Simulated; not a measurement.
# Pb2S4Sn, PBE: a self-consistent calculation at fixed positions

Program: an electronic-structure code (development build), plane waves with its own PAW datasets. The cell is a known structure type with other elements put in, at an estimated volume. It was generated, and needn't be a real material.

## Input

Lengths are in Å, energies in eV and positions fractional. Keys for the starting density, mixing and convergence are left out.

```yaml
crystal:
  lattice:
    - [0.0, 5.715601, 0.0]
    - [5.715601, 0.0, 0.0]
    - [2.8578, 2.8578, -5.717085]
  atoms:
    - { symbol: Pb, position: [0.5, 0.5, 0.0] }
    - { symbol: Pb, position: [0.25, 0.75, 0.5] }
    - { symbol: S, position: [0.876, 0.3123, 0.7792] }
    - { symbol: S, position: [0.6877, 0.6552, 0.2208] }
    - { symbol: S, position: [0.3448, 0.9085, 0.7792] }
    - { symbol: S, position: [0.0915, 0.124, 0.2208] }
    - { symbol: Sn, position: [0.75, 0.25, 0.5] }
kpoints:
  mp_grid: { grid: [4, 4, 3], shift: [0.0, 0.0, 0.0] }
magnetization:
  spin_polarized: false
scf:
  occupations: { method: tetrahedron }
  lower_state_search: "off"
hamiltonian:
  pseudopotentials: { kind: paw }
  xc: pbe
basis:
  ecutwfc: 420
```

## Result

- Free energy: -33445.9855 eV per cell, -4777.9979 eV per atom (its zero depends on the PAW datasets)
- Valence electrons: 66
- k-points at the start of the run: 26
- Spin: not polarised

Electrons near each atom are the smooth valence density's integral over a sphere (radii in Å: Pb 1.40, S 1.32, Sn 1.40). The spheres may overlap, only waves up to 11 Å⁻¹ are summed, and the values aren't ionic charges.

| Atom | Electrons |
|---|---|
| Pb 1 | 12.12 |
| Pb 2 | 12.03 |
| S 3 | 5.32 |
| S 4 | 5.32 |
| S 5 | 5.32 |
| S 6 | 5.32 |
| Sn 7 | 12.25 |

Long-wave Fourier components of the smooth valence density, as its integral over the cell times exp(-iG·r), in electrons:

| h k l | d, Å | Re | Im |
|---|---|---|---|
| 0 0 1 | 5.717 | -8.03 | 0.00 |
| 0 1 0 | 5.112 | -8.04 | -1.44 |
| 0 1 1 | 5.112 | -8.04 | 1.44 |
| 1 0 0 | 5.112 | -8.04 | 1.44 |
| 1 0 1 | 5.112 | -8.04 | -1.44 |
| 1 1 1 | 4.042 | -9.36 | 0.00 |
| 1 -1 0 | 4.042 | -9.36 | 0.00 |
| 1 1 2 | 3.300 | 25.2 | 11.6 |
| 1 1 0 | 3.300 | 25.2 | -11.6 |
| 1 -1 1 | 3.300 | 25.2 | -11.6 |
| 1 -1 -1 | 3.300 | 25.2 | 11.6 |
| 0 1 2 | 3.171 | -9.02 | 0.56 |
| 1 0 2 | 3.171 | -9.02 | -0.56 |
| 0 1 -1 | 3.171 | -9.02 | -0.56 |

This state isn't known to be the ground state.
